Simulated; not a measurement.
# Mn2NbRh3, LDA with spin-orbit coupling: a self-consistent calculation at fixed positions

Program: an electronic-structure code (development build), plane waves with its own PAW datasets. The cell is a known structure type with other elements put in, then strained and with its atoms displaced. It was generated, and needn't be a real material.

## Input

Lengths are in Å, energies in eV and positions fractional. Keys for the starting density, mixing and convergence are left out.

```yaml
crystal:
  lattice:
    - [2.819423, 5.004373, -0.043744]
    - [-2.97026, 5.091459, -0.034191]
    - [-0.006423, -0.030256, 3.857492]
  atoms:
    - { symbol: Mn, position: [0.356958, 0.314969, 0.477392] }
    - { symbol: Mn, position: [0.676703, 0.692083, 0.45623] }
    - { symbol: Nb, position: [0.008398, 0.03413, 0.90077] }
    - { symbol: Rh, position: [0.473455, 0.52012, 0.9593] }
    - { symbol: Rh, position: [0.480907, 0.054592, 0.020046] }
    - { symbol: Rh, position: [0.013111, 0.465996, 0.908207] }
kpoints:
  mp_grid: { grid: [4, 4, 5], shift: [0.5, 0.5, 0.5] }
magnetization:
  noncollinear: true
  spin_orbit: true
scf:
  occupations: { method: gaussian, width: 0.2338 }
hamiltonian:
  pseudopotentials: { kind: paw_fr }
  xc: lda
basis:
  ecutwfc: 420
```

## Result

- Free energy: -30960.7938 eV per cell, -5160.1323 eV per atom (its zero depends on the PAW datasets)
- Energy extrapolated to zero smearing: -30960.5821 eV per cell
- Valence electrons: 94
- k-points at the start of the run: 40
- Spin: spinor wavefunctions, with every site's spin moment under 0.01 μB

Electrons near each atom are the smooth valence density's integral over a sphere (radii in Å: Mn 1.40, Nb 1.40, Rh 1.40). The spheres may overlap, only waves up to 11 Å⁻¹ are summed, and the values aren't ionic charges.

| Atom | Electrons |
|---|---|
| Mn 1 | 14.85 |
| Mn 2 | 14.32 |
| Nb 3 | 10.95 |
| Rh 4 | 16.19 |
| Rh 5 | 16.45 |
| Rh 6 | 16.36 |

Long-wave Fourier components of the smooth valence density, as its integral over the cell times exp(-iG·r), in electrons:

| h k l | d, Å | Re | Im |
|---|---|---|---|
| 0 1 0 | 5.087 | -14.7 | -7.98 |
| 1 1 0 | 5.046 | -19.1 | 1.11 |
| 1 0 0 | 4.957 | -17.8 | -4.30 |
| 0 0 1 | 3.857 | 19.2 | 8.55 |
| 1 1 -1 | 3.088 | 6.86 | -6.37 |
| 0 1 -1 | 3.080 | 1.37 | -1.02 |
| 0 1 1 | 3.067 | 6.64 | -9.68 |
| 1 0 -1 | 3.060 | 2.14 | -15.7 |
| 1 1 1 | 3.042 | 9.33 | 2.98 |
| 1 0 1 | 3.028 | 6.87 | 5.64 |
| 1 2 0 | 2.947 | 15.9 | 4.11 |
| 1 -1 0 | 2.894 | 16.8 | 0.75 |
| 2 1 0 | 2.871 | 15.4 | -10.4 |
| 0 2 0 | 2.543 | 15.6 | -5.95 |

A later search on this cell and these settings reached a lower state, so the state above isn't the ground state.
